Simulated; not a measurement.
# Ga2V2W3C3, a composed functional: a self-consistent calculation at fixed positions

Program: an electronic-structure code (development build), plane waves with its own PAW datasets. The cell is a stack of two films. It was generated, and needn't be a real material.

## Input

Lengths are in Å, energies in eV and positions fractional. Keys for the starting density, mixing and convergence are left out.

```yaml
crystal:
  lattice:
    - [2.907656, -0.017991, 0.000915]
    - [0.017769, -3.044556, -0.064]
    - [0.00445, 0.315168, 14.363039]
  atoms:
    - { symbol: Ga, position: [0.682143, 0.249558, 0.178101] }
    - { symbol: Ga, position: [0.667818, 0.289191, 0.426547] }
    - { symbol: V, position: [0.156949, 0.780903, 0.064637] }
    - { symbol: V, position: [0.153813, 0.810613, 0.29196] }
    - { symbol: W, position: [0.789145, 0.373721, 0.609218] }
    - { symbol: W, position: [0.330759, 0.299469, 0.772293] }
    - { symbol: W, position: [0.815053, 0.355217, 0.914358] }
    - { symbol: C, position: [0.329321, 0.840777, 0.560899] }
    - { symbol: C, position: [0.783628, 0.887202, 0.707891] }
    - { symbol: C, position: [0.271272, 0.858362, 0.878238] }
kpoints:
  mp_grid: { grid: [6, 6, 2], shift: [0.0, 0.0, 0.5] }
magnetization:
  spin_polarized: false
scf:
  occupations: { method: fermi_dirac }
  lower_state_search: "off"
hamiltonian:
  pseudopotentials: { kind: paw }
  xc: { exchange: slater, correlation: vwn5 }
basis:
  ecutwfc: 420
```

## Result

- Free energy: -44253.2671 eV per cell, -4425.3267 eV per atom (its zero depends on the PAW datasets)
- Energy extrapolated to zero smearing: -44253.1604 eV per cell
- Valence electrons: 106
- k-points at the start of the run: 36
- Spin: not polarised

Electrons near each atom are the smooth valence density's integral over a sphere (radii in Å: Ga 1.40, V 1.40, W 1.40, C 1.06). The spheres may overlap, only waves up to 11 Å⁻¹ are summed, and the values aren't ionic charges.

| Atom | Electrons |
|---|---|
| Ga 1 | 12.38 |
| Ga 2 | 12.01 |
| V 3 | 12.18 |
| V 4 | 12.09 |
| W 5 | 13.14 |
| W 6 | 13.33 |
| W 7 | 13.13 |
| C 8 | 3.75 |
| C 9 | 4.12 |
| C 10 | 4.18 |

Long-wave Fourier components of the smooth valence density, as its integral over the cell times exp(-iG·r), in electrons:

| h k l | d, Å | Re | Im |
|---|---|---|---|
| 0 0 1 | 14.353 | 3.74 | 2.48 |
| 0 0 2 | 7.177 | -6.23 | -1.05 |
| 0 0 3 | 4.784 | -2.53 | 2.39 |
| 0 0 4 | 3.588 | -7.64 | 0.83 |
| 0 1 0 | 3.042 | -4.94 | -15.0 |
| 0 1 -1 | 3.002 | -6.50 | 13.8 |
| 0 1 1 | 2.950 | 10.0 | -0.63 |
| 1 0 0 | 2.908 | 1.23 | 7.71 |
| 0 0 5 | 2.871 | 3.18 | -2.69 |
| 1 0 1 | 2.850 | 6.80 | -10.6 |
| 1 0 -1 | 2.849 | 6.16 | -6.75 |
| 0 1 -2 | 2.845 | -8.35 | 3.48 |
| 0 1 2 | 2.759 | -0.44 | 0.99 |
| 1 0 2 | 2.696 | 5.31 | 5.67 |

This state isn't known to be the ground state.
